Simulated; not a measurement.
# BaCrS3, r2SCANh: a self-consistent calculation at fixed positions

Program: an electronic-structure code (development build), plane waves with its own PAW datasets. The cell is a known structure type with other elements put in, at an estimated volume. It was generated, and needn't be a real material.

## Input

Lengths are in Å, energies in eV and positions fractional. Keys for the starting density, mixing and convergence are left out.

```yaml
crystal:
  lattice:
    - [4.53775611, 0.0, 0.0]
    - [0.0, 4.53775611, 0.0]
    - [0.0, 0.0, 4.53775611]
  atoms:
    - { symbol: Ba, position: [0.0, 0.0, 0.0] }
    - { symbol: Cr, position: [0.5, 0.5, 0.5], spin: 3.0 }
    - { symbol: S, position: [0.5, 0.5, 0.0] }
    - { symbol: S, position: [0.0, 0.5, 0.5] }
    - { symbol: S, position: [0.5, 0.0, 0.5] }
kpoints:
  mp_grid: { grid: [4, 4, 4], shift: [0, 0, 0] }
magnetization:
  spin_polarized: true
scf:
  occupations: { method: gaussian, width: 0.0685 }
hamiltonian:
  pseudopotentials: { kind: paw }
  xc: r2scanh
basis:
  ecutwfc: 500
```

## Result

- Free energy: -12069.5613 eV per cell, -2413.9123 eV per atom (its zero depends on the PAW datasets)
- Energy extrapolated to zero smearing: -12069.5600 eV per cell
- Valence electrons: 42
- k-points at the start of the run: 10
- Spin: collinear
- Total spin moment of the cell: about 2.5 μB

Electrons near each atom are the smooth valence density's integral over a sphere (radii in Å: Ba 1.40, Cr 1.40, S 1.32). The spheres may overlap, only waves up to 11 Å⁻¹ are summed, and the values aren't ionic charges. The spin moments are the program's own, from other spheres that don't overlap.

| Atom | Electrons | Spin moment, μB |
|---|---|---|
| Ba 1 | 7.40 | 0.01 |
| Cr 2 | 13.91 | 2.42 |
| S 3 | 5.52 | -0.08 |
| S 4 | 5.52 | -0.08 |
| S 5 | 5.52 | -0.08 |

Long-wave Fourier components of the smooth valence density, as its integral over the cell times exp(-iG·r), in electrons:

| h k l | d, Å | Re | Im |
|---|---|---|---|
| 0 0 1 | 4.538 | -9.69 | 0.00 |
| 0 1 0 | 4.538 | -9.69 | 0.00 |
| 1 0 0 | 4.538 | -9.69 | 0.00 |
| 0 1 1 | 3.209 | 10.5 | 0.00 |
| 0 1 -1 | 3.209 | 10.5 | 0.00 |
| 1 0 1 | 3.209 | 10.5 | 0.00 |
| 1 0 -1 | 3.209 | 10.5 | 0.00 |
| 1 1 0 | 3.209 | 10.5 | 0.00 |
| 1 -1 0 | 3.209 | 10.5 | 0.00 |
| 1 1 1 | 2.620 | 0.15 | 0.00 |
| 1 1 -1 | 2.620 | 0.15 | 0.00 |
| 1 -1 1 | 2.620 | 0.15 | 0.00 |
| 1 -1 -1 | 2.620 | 0.15 | 0.00 |
| 0 0 2 | 2.269 | 13.2 | 0.00 |

This state isn't known to be the ground state. A hybrid can settle in a wrong state on a partly filled d or f shell, so these values are doubtful.
